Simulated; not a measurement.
# Br4Cr2Na2, PBE +U with spin-orbit coupling: a self-consistent calculation at fixed positions

Program: an electronic-structure code (development build), plane waves with its own PAW datasets. The cell is a known structure type with other elements put in, at an estimated volume. It was generated, and needn't be a real material.

## Input

Lengths are in Å, energies in eV and positions fractional. Keys for the starting density, mixing and convergence are left out.

```yaml
crystal:
  lattice:
    - [1.756727, 3.042738, 0.0]
    - [-1.756727, 3.042738, 0.0]
    - [0.0, 0.0, 15.156074]
  atoms:
    - { symbol: Br, position: [0.3333, 0.3334, 0.142] }
    - { symbol: Br, position: [0.6666, 0.6667, 0.642] }
    - { symbol: Br, position: [0.3333, 0.3334, 0.358] }
    - { symbol: Br, position: [0.6667, 0.6667, 0.858] }
    - { symbol: Cr, position: [0.0, 0.0, 0.25], spin: 3, spin_axis: [0.0, 0.0, 1.0] }
    - { symbol: Cr, position: [0.0, 0.0, 0.75], spin: -3, spin_axis: [0.0, 0.0, 1.0] }
    - { symbol: Na, position: [0.0, 0.0, 0.0] }
    - { symbol: Na, position: [0.0, 0.0, 0.5] }
kpoints:
  mp_grid: { grid: [6, 6, 2], shift: [0.0, 0.0, 0.0] }
magnetization:
  noncollinear: true
  spin_orbit: true
scf:
  occupations: { method: fermi_dirac }
hamiltonian:
  pseudopotentials: { kind: paw_fr }
  xc: pbe
  hubbard:
    projectors: all-electron-ortho-atomic
    sites: [{ species: Cr, l: d, u: 2.53, j: 0.87 }]
basis:
  ecutwfc: 420
```

## Result

- Free energy: -20864.8330 eV per cell, -2608.1041 eV per atom (its zero depends on the PAW datasets)
- Energy extrapolated to zero smearing: -20864.8240 eV per cell
- Valence electrons: 74
- k-points at the start of the run: 42
- Spin: spinor wavefunctions
- Total spin moment of the cell: about (-0.1, -0.2, 0.0) μB

Electrons near each atom are the smooth valence density's integral over a sphere (radii in Å: Br 1.40, Cr 1.40, Na 1.40). The spheres may overlap, only waves up to 11 Å⁻¹ are summed, and the values aren't ionic charges. The spin moments are the program's own, under a smooth weight round each atom that overlaps its neighbours', so an atom can show some of a neighbour's spin and they needn't add up to the total.

| Atom | Electrons | Spin moment (x, y, z), μB |
|---|---|---|
| Br 1 | 6.27 | 0.00, 0.00, 0.10 |
| Br 2 | 6.27 | 0.00, 0.00, -0.10 |
| Br 3 | 6.27 | 0.00, 0.00, 0.10 |
| Br 4 | 6.27 | 0.00, 0.00, -0.10 |
| Cr 5 | 13.24 | -0.04, -0.07, 3.77 |
| Cr 6 | 13.24 | -0.04, -0.07, -3.77 |
| Na 7 | 8.29 | 0.00, 0.00, 0.00 |
| Na 8 | 8.29 | 0.00, 0.00, 0.00 |

Eigenvalues of the Hubbard occupation matrices (spin and orbital together):

- Cr 5 3d: 0.03 0.04 0.04 0.08 0.08 0.96 0.96 0.97 0.97 0.97
- Cr 6 3d: 0.03 0.04 0.04 0.08 0.08 0.96 0.96 0.97 0.97 0.97

Long-wave Fourier components of the smooth valence density, as its integral over the cell times exp(-iG·r), in electrons:

| h k l | d, Å | Re | Im |
|---|---|---|---|
| 0 0 2 | 7.578 | -14.5 | 0.00 |
| 0 0 4 | 3.789 | 20.9 | 0.00 |
| 0 1 0 | 3.043 | 26.7 | 0.00 |
| 1 0 0 | 3.043 | 26.7 | 0.00 |
| 1 1 0 | 3.043 | 26.7 | 0.00 |
| 0 1 1 | 2.983 | -7.66 | 0.00 |
| 0 1 -1 | 2.983 | 7.66 | 0.00 |
| 1 0 1 | 2.983 | -7.66 | 0.00 |
| 1 0 -1 | 2.983 | 7.66 | 0.00 |
| 1 1 1 | 2.983 | 7.66 | 0.00 |
| 1 1 -1 | 2.983 | -7.66 | 0.00 |
| 0 1 2 | 2.824 | -4.26 | 0.00 |
| 0 1 -2 | 2.824 | -4.26 | 0.00 |
| 1 0 2 | 2.824 | -4.27 | 0.00 |

This state isn't known to be the ground state.
